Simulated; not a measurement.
# MnBr2Yb2P2, PBE: a self-consistent calculation at fixed positions

Program: an electronic-structure code (development build), plane waves with its own PAW datasets. The cell is a stack of two films. It was generated, and needn't be a real material.

## Input

Lengths are in Å, energies in eV and positions fractional. Keys for the starting density, mixing and convergence are left out.

```yaml
crystal:
  lattice:
    - [3.84029, 0.044307, -0.006821]
    - [-1.017148, -6.312437, -0.185219]
    - [-0.013016, 0.218113, 7.535177]
  atoms:
    - { symbol: Mn, position: [0.910173, 0.671949, 0.22101] }
    - { symbol: Br, position: [0.523903, 0.946148, 0.178781] }
    - { symbol: Br, position: [0.283402, 0.402915, 0.258825] }
    - { symbol: Yb, position: [0.0465, 0.66075, 0.586408] }
    - { symbol: Yb, position: [0.55419, 0.158746, 0.818983] }
    - { symbol: P, position: [0.046138, 0.166255, 0.585465] }
    - { symbol: P, position: [0.541806, 0.664655, 0.82647] }
kpoints:
  mp_grid: { grid: [5, 3, 3], shift: [0.0, 0.0, 0.0] }
magnetization:
  spin_polarized: false
scf:
  occupations: { method: fermi_dirac, width: 0.0479 }
  lower_state_search: "off"
hamiltonian:
  pseudopotentials: { kind: paw }
  xc: pbe
basis:
  ecutwfc: 420
```

## Result

- Free energy: -38566.8076 eV per cell, -5509.5439 eV per atom (its zero depends on the PAW datasets)
- Energy extrapolated to zero smearing: -38566.7456 eV per cell
- Valence electrons: 87
- k-points at the start of the run: 23
- Spin: not polarised

Electrons near each atom are the smooth valence density's integral over a sphere (radii in Å: Mn 1.40, Br 1.40, Yb 1.40, P 1.39). The spheres may overlap, only waves up to 11 Å⁻¹ are summed, and the values aren't ionic charges.

| Atom | Electrons |
|---|---|
| Mn 1 | 14.18 |
| Br 2 | 6.08 |
| Br 3 | 6.07 |
| Yb 4 | 22.07 |
| Yb 5 | 22.05 |
| P 6 | 4.35 |
| P 7 | 4.33 |

Long-wave Fourier components of the smooth valence density, as its integral over the cell times exp(-iG·r), in electrons:

| h k l | d, Å | Re | Im |
|---|---|---|---|
| 0 0 1 | 7.525 | -6.66 | 12.4 |
| 0 1 0 | 6.292 | -5.48 | 10.8 |
| 0 1 -1 | 4.973 | -2.64 | -24.3 |
| 0 1 1 | 4.694 | 27.5 | -5.32 |
| 1 0 0 | 3.784 | 5.40 | 3.77 |
| 0 0 2 | 3.763 | -21.2 | -9.26 |
| 1 -1 0 | 3.519 | -23.9 | -26.4 |
| 1 0 -1 | 3.399 | -24.0 | 21.6 |
| 1 0 1 | 3.363 | -23.7 | -3.59 |
| 0 1 -2 | 3.316 | -29.0 | -5.98 |
| 1 -1 1 | 3.213 | 9.63 | -14.0 |
| 1 -1 -1 | 3.163 | -2.55 | 20.5 |
| 0 1 2 | 3.149 | 21.1 | 18.8 |
| 0 2 0 | 3.146 | -18.6 | -38.2 |

This state isn't known to be the ground state.
